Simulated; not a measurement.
# SnNbRhS3, r2SCAN: a self-consistent calculation at fixed positions

Program: an electronic-structure code (development build), plane waves with its own PAW datasets. The cell is a stack of two films. It was generated, and needn't be a real material.

## Input

Lengths are in Å, energies in eV and positions fractional. Keys for the starting density, mixing and convergence are left out.

```yaml
crystal:
  lattice:
    - [3.759304, 0.008701, 0.007537]
    - [1.887188, 3.247164, -0.000408]
    - [0.021412, -0.013702, 10.690716]
  atoms:
    - { symbol: Sn, position: [0.645392, 0.544553, 0.382347] }
    - { symbol: Nb, position: [0.348562, 0.181296, 0.269082] }
    - { symbol: Rh, position: [0.685767, 0.54588, 0.058902] }
    - { symbol: S, position: [0.855434, 0.825251, 0.527709] }
    - { symbol: S, position: [0.257574, 0.093012, 0.71801] }
    - { symbol: S, position: [0.515325, 0.418691, 0.880244] }
kpoints:
  mp_grid: { grid: [6, 6, 2], shift: [0.0, 0.5, 0.5] }
magnetization:
  spin_polarized: false
scf:
  occupations: { method: fermi_dirac, width: 0.0462 }
  lower_state_search: "off"
hamiltonian:
  pseudopotentials: { kind: paw }
  xc: r2scan
basis:
  ecutwfc: 500
```

## Result

- Free energy: -19727.7304 eV per cell, -3287.9551 eV per atom (its zero depends on the PAW datasets)
- Energy extrapolated to zero smearing: -19727.7114 eV per cell
- Valence electrons: 62
- k-points at the start of the run: 36
- Spin: not polarised

Electrons near each atom are the smooth valence density's integral over a sphere (radii in Å: Sn 1.40, Nb 1.40, Rh 1.40, S 1.32). The spheres may overlap, only waves up to 11 Å⁻¹ are summed, and the values aren't ionic charges.

| Atom | Electrons |
|---|---|
| Sn 1 | 12.98 |
| Nb 2 | 11.51 |
| Rh 3 | 16.04 |
| S 4 | 5.28 |
| S 5 | 4.89 |
| S 6 | 5.18 |

Long-wave Fourier components of the smooth valence density, as its integral over the cell times exp(-iG·r), in electrons:

| h k l | d, Å | Re | Im |
|---|---|---|---|
| 0 0 1 | 10.691 | 1.42 | -16.7 |
| 0 0 2 | 5.345 | 2.07 | 5.22 |
| 0 0 3 | 3.563 | 10.9 | -9.29 |
| 1 1 0 | 3.259 | -2.92 | -16.6 |
| 1 0 0 | 3.246 | -15.2 | 11.1 |
| 0 1 0 | 3.243 | -15.0 | -1.36 |
| 1 1 1 | 3.119 | -3.86 | -1.62 |
| 1 1 -1 | 3.115 | 10.0 | -9.99 |
| 1 0 1 | 3.110 | 1.21 | 11.3 |
| 0 1 -1 | 3.105 | -5.87 | -8.24 |
| 1 0 -1 | 3.102 | -7.81 | -3.67 |
| 0 1 1 | 3.101 | -9.26 | 6.06 |
| 1 1 2 | 2.785 | 6.63 | -2.09 |
| 1 0 2 | 2.780 | 2.30 | 10.5 |

This state isn't known to be the ground state.
